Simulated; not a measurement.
# TbBi2ClO4, a composed functional: a self-consistent calculation at fixed positions

Program: an electronic-structure code (development build), plane waves with its own PAW datasets. The cell is a slab in vacuum. It was generated, and needn't be a real material.

## Input

Lengths are in Å, energies in eV and positions fractional. Keys for the starting density, mixing and convergence are left out.

```yaml
crystal:
  lattice:
    - [3.930825, 0.0, 0.0]
    - [-0.003096, -3.822179, 0.0]
    - [0.0, 0.0, 23.92282823]
  atoms:
    - { symbol: Tb, position: [0.990017, 0.006193, 0.45755216], spin: 6.0 }
    - { symbol: Bi, position: [0.498079, 0.498968, 0.35530916] }
    - { symbol: Bi, position: [0.50009, 0.491321, 0.56566605] }
    - { symbol: Cl, position: [0.991768, 0.9882, 0.64469084] }
    - { symbol: O, position: [0.000294, 0.496097, 0.39984767] }
    - { symbol: O, position: [0.491053, 0.998807, 0.40384499] }
    - { symbol: O, position: [0.986806, 0.497901, 0.51926461] }
    - { symbol: O, position: [0.476333, 0.99077, 0.51869813] }
kpoints:
  mp_grid: { grid: [5, 5, 1], shift: [0.0, 0.5, 0.0] }
magnetization:
  spin_polarized: true
scf:
  occupations: { method: methfessel_paxton, width: 0.1205 }
hamiltonian:
  pseudopotentials: { kind: paw }
  xc: { exchange: { b88: 0.31, rpbe: 0.69 }, correlation: pbe }
efield:
  axis: 3
  dipole_correction: true
basis:
  ecutwfc: 420
```

## Result

- Free energy: -38166.2065 eV per cell, -4770.7758 eV per atom (its zero depends on the PAW datasets)
- Energy extrapolated to zero smearing: -38166.2071 eV per cell
- Valence electrons: 80
- k-points at the start of the run: 13
- Spin: collinear
- Total spin moment of the cell: about 6.2 μB

Electrons near each atom are the smooth valence density's integral over a sphere (radii in Å: Tb 1.40, Bi 1.40, Cl 1.28, O 0.95). The spheres may overlap, only waves up to 11 Å⁻¹ are summed, and the values aren't ionic charges. The spin moments are the program's own, from other spheres that don't overlap.

| Atom | Electrons | Spin moment, μB |
|---|---|---|
| Tb 1 | 16.76 | 5.93 |
| Bi 2 | 12.80 | -0.01 |
| Bi 3 | 12.68 | 0.01 |
| Cl 4 | 6.10 | 0.14 |
| O 5 | 5.70 | 0.01 |
| O 6 | 5.70 | 0.00 |
| O 7 | 5.68 | 0.07 |
| O 8 | 5.69 | 0.06 |

Long-wave Fourier components of the smooth valence density, as its integral over the cell times exp(-iG·r), in electrons:

| h k l | d, Å | Re | Im |
|---|---|---|---|
| 0 0 1 | 23.923 | -66.6 | -10.6 |
| 0 0 2 | 11.961 | 35.6 | 14.4 |
| 0 0 3 | 7.974 | -6.04 | -9.73 |
| 0 0 4 | 5.981 | -7.90 | 0.84 |
| 0 0 5 | 4.785 | 6.26 | 6.39 |
| 0 0 6 | 3.987 | 0.84 | -8.48 |
| 1 0 0 | 3.931 | -1.24 | 0.36 |
| 1 0 1 | 3.879 | -1.26 | 3.57 |
| 1 0 -1 | 3.879 | -0.88 | -4.22 |
| 0 1 0 | 3.822 | -1.19 | -0.62 |
| 0 1 1 | 3.774 | -1.55 | 4.59 |
| 0 1 -1 | 3.774 | -0.90 | -3.30 |
| 1 0 2 | 3.734 | 6.29 | 0.40 |
| 1 0 -2 | 3.734 | 6.07 | 0.13 |

This state isn't known to be the ground state. An open f shell has many self-consistent states, and a run often ends in a higher one.
